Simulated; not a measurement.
# ClBi2O4Yb, a composed functional: a self-consistent calculation at fixed positions

Program: an electronic-structure code (development build), plane waves with its own PAW datasets. The cell is strained, with displaced atoms. It was generated, and needn't be a real material.

## Input

Lengths are in Å, energies in eV and positions fractional. Keys for the starting density, mixing and convergence are left out.

```yaml
crystal:
  lattice:
    - [3.839109, 0.012035, -0.012734]
    - [0.012035, 3.862952, 0.02676]
    - [-0.029468, 0.061923, 8.798234]
  atoms:
    - { symbol: Cl, position: [0.998204, 0.995994, 0.497033] }
    - { symbol: Bi, position: [0.495129, 0.495282, 0.717207] }
    - { symbol: Bi, position: [0.504772, 0.505193, 0.284047] }
    - { symbol: O, position: [0.490705, 0.005997, 0.846665] }
    - { symbol: O, position: [0.003972, 0.495109, 0.851758] }
    - { symbol: O, position: [0.504178, 0.007417, 0.150311] }
    - { symbol: O, position: [0.002471, 0.502691, 0.158719] }
    - { symbol: Yb, position: [0.008228, 0.996535, 0.99781] }
kpoints:
  mp_grid: { grid: [5, 5, 2], shift: [0.5, 0.0, 0.0] }
magnetization:
  spin_polarized: false
scf:
  occupations: { method: cold, width: 0.0361 }
  lower_state_search: "off"
hamiltonian:
  pseudopotentials: { kind: paw }
  xc:
    exchange: { pbe: { weight: 1.0, kappa: 0.759, mu: 0.2645 } }
    correlation: pbe
basis:
  ecutwfc: 420
```

## Result

- Free energy: -42167.8519 eV per cell, -5270.9815 eV per atom (its zero depends on the PAW datasets)
- Energy extrapolated to zero smearing: -42167.8526 eV per cell
- Valence electrons: 85
- k-points at the start of the run: 26
- Spin: not polarised

Electrons near each atom are the smooth valence density's integral over a sphere (radii in Å: Cl 1.28, Bi 1.40, O 0.95, Yb 1.40). The spheres may overlap, only waves up to 11 Å⁻¹ are summed, and the values aren't ionic charges.

| Atom | Electrons |
|---|---|
| Cl 1 | 6.21 |
| Bi 2 | 12.72 |
| Bi 3 | 12.74 |
| O 4 | 5.70 |
| O 5 | 5.70 |
| O 6 | 5.68 |
| O 7 | 5.69 |
| Yb 8 | 22.09 |

Long-wave Fourier components of the smooth valence density, as its integral over the cell times exp(-iG·r), in electrons:

| h k l | d, Å | Re | Im |
|---|---|---|---|
| 0 0 1 | 8.797 | 23.9 | 0.04 |
| 0 0 2 | 4.399 | -1.97 | 1.06 |
| 0 1 0 | 3.863 | 3.85 | 0.05 |
| 1 0 0 | 3.839 | 3.85 | -1.28 |
| 0 1 1 | 3.555 | 18.3 | 0.38 |
| 1 0 -1 | 3.527 | 16.4 | -1.09 |
| 0 1 -1 | 3.519 | 16.8 | -0.42 |
| 1 0 1 | 3.510 | 18.2 | -1.26 |
| 0 0 3 | 2.933 | 4.62 | 0.98 |
| 0 1 2 | 2.923 | 33.5 | 0.73 |
| 1 0 -2 | 2.902 | 32.8 | -1.39 |
| 1 0 2 | 2.883 | 33.0 | 0.05 |
| 0 1 -2 | 2.882 | 33.2 | 0.35 |
| 1 1 0 | 2.732 | 15.6 | -0.04 |

This state isn't known to be the ground state.
